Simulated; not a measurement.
# GeHf2, r2SCAN: a self-consistent calculation at fixed positions

Program: an electronic-structure code (development build), plane waves with its own PAW datasets. The cell is a known structure type with other elements put in, at an estimated volume. It was generated, and needn't be a real material.

## Input

Lengths are in Å, energies in eV and positions fractional. Keys for the starting density, mixing and convergence are left out.

```yaml
crystal:
  lattice:
    - [0.0, 3.342631, 3.342631]
    - [3.342631, 0.0, 3.342631]
    - [3.342631, 3.342631, 0.0]
  atoms:
    - { symbol: Ge, position: [0.0, 0.0, 0.0] }
    - { symbol: Hf, position: [0.25, 0.25, 0.25] }
    - { symbol: Hf, position: [0.75, 0.75, 0.75] }
kpoints:
  mp_grid: { grid: [5, 5, 5], shift: [0.0, 0.0, 0.0] }
magnetization:
  spin_polarized: false
scf:
  occupations: { method: cold, width: 0.2726 }
  lower_state_search: "off"
hamiltonian:
  pseudopotentials: { kind: paw }
  xc: r2scan
basis:
  ecutwfc: 500
```

## Result

- Free energy: -35769.2057 eV per cell, -11923.0686 eV per atom (its zero depends on the PAW datasets)
- Energy extrapolated to zero smearing: -35769.2048 eV per cell
- Valence electrons: 66
- k-points at the start of the run: 10
- Spin: not polarised

Electrons near each atom are the smooth valence density's integral over a sphere (radii in Å: Ge 1.40, Hf 1.40). The spheres may overlap, only waves up to 11 Å⁻¹ are summed, and the values aren't ionic charges.

| Atom | Electrons |
|---|---|
| Ge 1 | 13.15 |
| Hf 2 | 23.81 |
| Hf 3 | 23.81 |

Long-wave Fourier components of the smooth valence density, as its integral over the cell times exp(-iG·r), in electrons:

| h k l | d, Å | Re | Im |
|---|---|---|---|
| 0 1 0 | 3.860 | 11.0 | 0.00 |
| 1 0 0 | 3.860 | 11.0 | 0.00 |
| 1 1 1 | 3.860 | 11.0 | 0.00 |
| 0 0 1 | 3.860 | 11.0 | 0.00 |
| 0 1 1 | 3.343 | -26.7 | 0.00 |
| 1 0 1 | 3.343 | -26.7 | 0.00 |
| 1 1 0 | 3.343 | -26.7 | 0.00 |
| 0 1 -1 | 2.364 | 37.1 | 0.00 |
| 1 0 -1 | 2.364 | 37.1 | 0.00 |
| 1 2 1 | 2.364 | 37.1 | 0.00 |
| 1 -1 0 | 2.364 | 37.1 | 0.00 |
| 2 1 1 | 2.364 | 37.1 | 0.00 |
| 1 1 2 | 2.364 | 37.1 | 0.00 |
| 0 2 1 | 2.016 | 7.20 | 0.00 |

This state isn't known to be the ground state.
